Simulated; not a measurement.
# K2Cl2O5, RPBE: a self-consistent calculation at fixed positions

Program: an electronic-structure code (development build), plane waves with its own PAW datasets. The cell is a crystal's, with a point defect. It was generated, and needn't be a real material.

## Input

Lengths are in Å, energies in eV and positions fractional. Keys for the starting density, mixing and convergence are left out.

```yaml
crystal:
  lattice:
    - [4.551619, 0.090375, -0.039117]
    - [0.108684, 5.493342, 0.079697]
    - [2.10249, 0.137512, 6.694575]
  atoms:
    - { symbol: K, position: [0.647561, 0.247135, 0.704488] }
    - { symbol: K, position: [0.353922, 0.747179, 0.292537] }
    - { symbol: Cl, position: [0.944095, 0.259188, 0.172739] }
    - { symbol: Cl, position: [0.044849, 0.751797, 0.828236] }
    - { symbol: O, position: [0.2882, 0.251001, 0.112945] }
    - { symbol: O, position: [0.710946, 0.750378, 0.884234] }
    - { symbol: O, position: [0.832404, 0.463898, 0.305725] }
    - { symbol: O, position: [0.166376, 0.972822, 0.689717] }
    - { symbol: O, position: [0.845851, 0.035393, 0.308724] }
kpoints:
  mp_grid: { grid: [4, 4, 3], shift: [0.5, 0.0, 0.5] }
magnetization:
  spin_polarized: false
scf:
  occupations: { method: fermi_dirac }
  lower_state_search: "off"
hamiltonian:
  pseudopotentials: { kind: paw }
  xc: rpbe
total_charge: -2
basis:
  ecutwfc: 420
```

## Result

- Free energy: -8074.8618 eV per cell, -897.2069 eV per atom (its zero depends on the PAW datasets)
- Energy extrapolated to zero smearing: -8074.7834 eV per cell
- Valence electrons: 64
- k-points at the start of the run: 24
- Spin: not polarised

Electrons near each atom are the smooth valence density's integral over a sphere (radii in Å: K 1.40, Cl 1.28, O 0.95). The spheres may overlap, only waves up to 11 Å⁻¹ are summed, and the values aren't ionic charges.

| Atom | Electrons |
|---|---|
| K 1 | 7.91 |
| K 2 | 7.91 |
| Cl 3 | 9.15 |
| Cl 4 | 8.17 |
| O 5 | 5.93 |
| O 6 | 6.01 |
| O 7 | 5.99 |
| O 8 | 5.88 |
| O 9 | 5.91 |

Long-wave Fourier components of the smooth valence density, as its integral over the cell times exp(-iG·r), in electrons:

| h k l | d, Å | Re | Im |
|---|---|---|---|
| 0 0 1 | 6.710 | 3.77 | -5.16 |
| 0 1 0 | 5.488 | 5.16 | -1.39 |
| 1 0 0 | 4.353 | 6.97 | 4.53 |
| 0 1 1 | 4.310 | -7.90 | 5.91 |
| 1 0 1 | 4.261 | 0.23 | -3.91 |
| 0 1 -1 | 4.189 | 3.56 | -4.60 |
| 1 1 0 | 3.460 | 7.08 | -4.78 |
| 1 1 1 | 3.445 | -19.7 | 2.38 |
| 1 -1 0 | 3.363 | -2.02 | -3.52 |
| 0 0 2 | 3.355 | -22.7 | 2.83 |
| 1 -1 1 | 3.291 | 23.6 | 4.30 |
| 1 0 -1 | 3.246 | 1.67 | 0.94 |
| 1 0 2 | 3.134 | -14.1 | -1.35 |
| 0 1 2 | 2.900 | -20.1 | -2.12 |

This state isn't known to be the ground state.
